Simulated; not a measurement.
# Cs2CdCl4, PBEsol: a self-consistent calculation at fixed positions

Program: an electronic-structure code (development build), plane waves with its own PAW datasets. The cell is strained, with displaced atoms. It was generated, and needn't be a real material.

## Input

Lengths are in Å, energies in eV and positions fractional. Keys for the starting density, mixing and convergence are left out.

```yaml
crystal:
  lattice:
    - [-0.001704, 5.224344, -0.007807]
    - [5.195851, -0.001704, -0.001733]
    - [2.599854, 2.623847, -8.352036]
  atoms:
    - { symbol: Cs, position: [0.361788, 0.360134, 0.283926] }
    - { symbol: Cs, position: [0.687677, 0.587639, 0.713601] }
    - { symbol: Cd, position: [0.935044, 0.05505, 0.001617] }
    - { symbol: Cl, position: [0.185054, 0.21261, 0.692724] }
    - { symbol: Cl, position: [0.8997, 0.847814, 0.306558] }
    - { symbol: Cl, position: [0.400561, 0.970393, 0.993522] }
    - { symbol: Cl, position: [0.97301, 0.472442, 0.99759] }
kpoints:
  mp_grid: { grid: [4, 4, 2], shift: [0.5, 0.5, 0.0] }
magnetization:
  spin_polarized: false
scf:
  occupations: { method: fermi_dirac }
  lower_state_search: "off"
hamiltonian:
  pseudopotentials: { kind: paw }
  xc: pbesol
basis:
  ecutwfc: 420
```

## Result

- Free energy: -23609.0896 eV per cell, -3372.7271 eV per atom (its zero depends on the PAW datasets)
- Energy extrapolated to zero smearing: -23609.0896 eV per cell
- Valence electrons: 66
- k-points at the start of the run: 16
- Spin: not polarised

Electrons near each atom are the smooth valence density's integral over a sphere (radii in Å: Cs 1.40, Cd 1.40, Cl 1.28). The spheres may overlap, only waves up to 11 Å⁻¹ are summed, and the values aren't ionic charges.

| Atom | Electrons |
|---|---|
| Cs 1 | 6.68 |
| Cs 2 | 6.70 |
| Cd 3 | 18.87 |
| Cl 4 | 6.21 |
| Cl 5 | 6.19 |
| Cl 6 | 6.23 |
| Cl 7 | 6.37 |

Long-wave Fourier components of the smooth valence density, as its integral over the cell times exp(-iG·r), in electrons:

| h k l | d, Å | Re | Im |
|---|---|---|---|
| 0 0 1 | 8.347 | 23.8 | 0.15 |
| 1 0 1 | 4.990 | 13.9 | 3.84 |
| 1 0 0 | 4.982 | 17.2 | 3.47 |
| 0 1 1 | 4.962 | 18.1 | -8.12 |
| 0 1 0 | 4.960 | 11.7 | -7.95 |
| 0 0 2 | 4.174 | 9.24 | 0.05 |
| 1 0 2 | 3.815 | 13.5 | 5.02 |
| 1 0 -1 | 3.803 | 14.3 | 5.35 |
| 0 1 2 | 3.799 | 14.2 | -2.13 |
| 0 1 -1 | 3.796 | 12.3 | -2.24 |
| 1 -1 0 | 3.685 | 18.8 | 5.24 |
| 1 1 1 | 3.683 | 24.4 | -8.02 |
| 1 -1 1 | 3.373 | -1.30 | 7.95 |
| 1 1 2 | 3.373 | 4.13 | -3.33 |

This state isn't known to be the ground state.
